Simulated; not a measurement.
# Ag2S6Hg2Se2, a composed functional: a self-consistent calculation at fixed positions

Program: an electronic-structure code (development build), plane waves with its own PAW datasets. The cell is a crystal's, with a point defect. It was generated, and needn't be a real material.

## Input

Lengths are in Å, energies in eV and positions fractional. Keys for the starting density, mixing and convergence are left out.

```yaml
crystal:
  lattice:
    - [-7.828225, 0.013244, -0.033005]
    - [-1.407206, -5.696475, 3.083434]
    - [-1.426536, 5.6852, 3.053193]
  atoms:
    - { symbol: Ag, position: [0.742797, 0.002047, 0.061998] }
    - { symbol: S, position: [0.224232, 0.017721, 0.989751] }
    - { symbol: Hg, position: [0.222157, 0.713037, 0.338698] }
    - { symbol: Hg, position: [0.712821, 0.314891, 0.722492] }
    - { symbol: Se, position: [0.676042, 0.680077, 0.38738] }
    - { symbol: Se, position: [0.204509, 0.32445, 0.608135] }
    - { symbol: Ag, position: [0.565554, 0.43165, 0.394998] }
    - { symbol: S, position: [0.090539, 0.462591, 0.46426] }
    - { symbol: S, position: [0.06002, 0.148557, 0.711073] }
    - { symbol: S, position: [0.533477, 0.779615, 0.183818] }
    - { symbol: S, position: [0.529879, 0.010469, 0.760902] }
    - { symbol: S, position: [0.023989, 0.766121, 0.032853] }
kpoints:
  mp_grid: { grid: [3, 4, 4], shift: [0.0, 0.0, 0.0] }
magnetization:
  spin_polarized: false
scf:
  occupations: { method: fermi_dirac }
  lower_state_search: "off"
hamiltonian:
  pseudopotentials: { kind: paw }
  xc: { exchange: rpbe, correlation: lda }
basis:
  ecutwfc: 420
```

## Result

- Free energy: -59699.4832 eV per cell, -4974.9569 eV per atom (its zero depends on the PAW datasets)
- Energy extrapolated to zero smearing: -59699.3879 eV per cell
- Valence electrons: 146
- k-points at the start of the run: 26
- Spin: not polarised

Electrons near each atom are the smooth valence density's integral over a sphere (radii in Å: Ag 1.40, S 1.32, Hg 1.40, Se 1.40). The spheres may overlap, only waves up to 11 Å⁻¹ are summed, and the values aren't ionic charges.

| Atom | Electrons |
|---|---|
| Ag 1 | 18.16 |
| S 2 | 5.07 |
| Hg 3 | 18.61 |
| Hg 4 | 18.56 |
| Se 5 | 15.87 |
| Se 6 | 15.90 |
| Ag 7 | 18.59 |
| S 8 | 5.94 |
| S 9 | 5.61 |
| S 10 | 5.41 |
| S 11 | 5.34 |
| S 12 | 5.26 |

Long-wave Fourier components of the smooth valence density, as its integral over the cell times exp(-iG·r), in electrons:

| h k l | d, Å | Re | Im |
|---|---|---|---|
| 1 0 0 | 7.121 | -15.3 | 14.8 |
| 0 1 -1 | 5.691 | -0.79 | -0.03 |
| 0 1 0 | 5.421 | -12.4 | -2.41 |
| 0 0 1 | 5.398 | -25.2 | -11.2 |
| 1 1 0 | 5.353 | 18.1 | 5.92 |
| 1 0 1 | 5.350 | 7.83 | 26.4 |
| 1 -1 1 | 4.457 | -8.32 | 0.06 |
| 1 1 -1 | 4.434 | -9.83 | 25.1 |
| 1 -1 0 | 3.712 | 1.42 | 5.73 |
| 1 0 -1 | 3.697 | 10.9 | 3.09 |
| 2 0 1 | 3.652 | -3.97 | 22.1 |
| 2 1 0 | 3.646 | -9.40 | 19.4 |
| 2 0 0 | 3.560 | -37.6 | -48.8 |
| 1 1 1 | 3.379 | 2.61 | 5.07 |

This state isn't known to be the ground state.
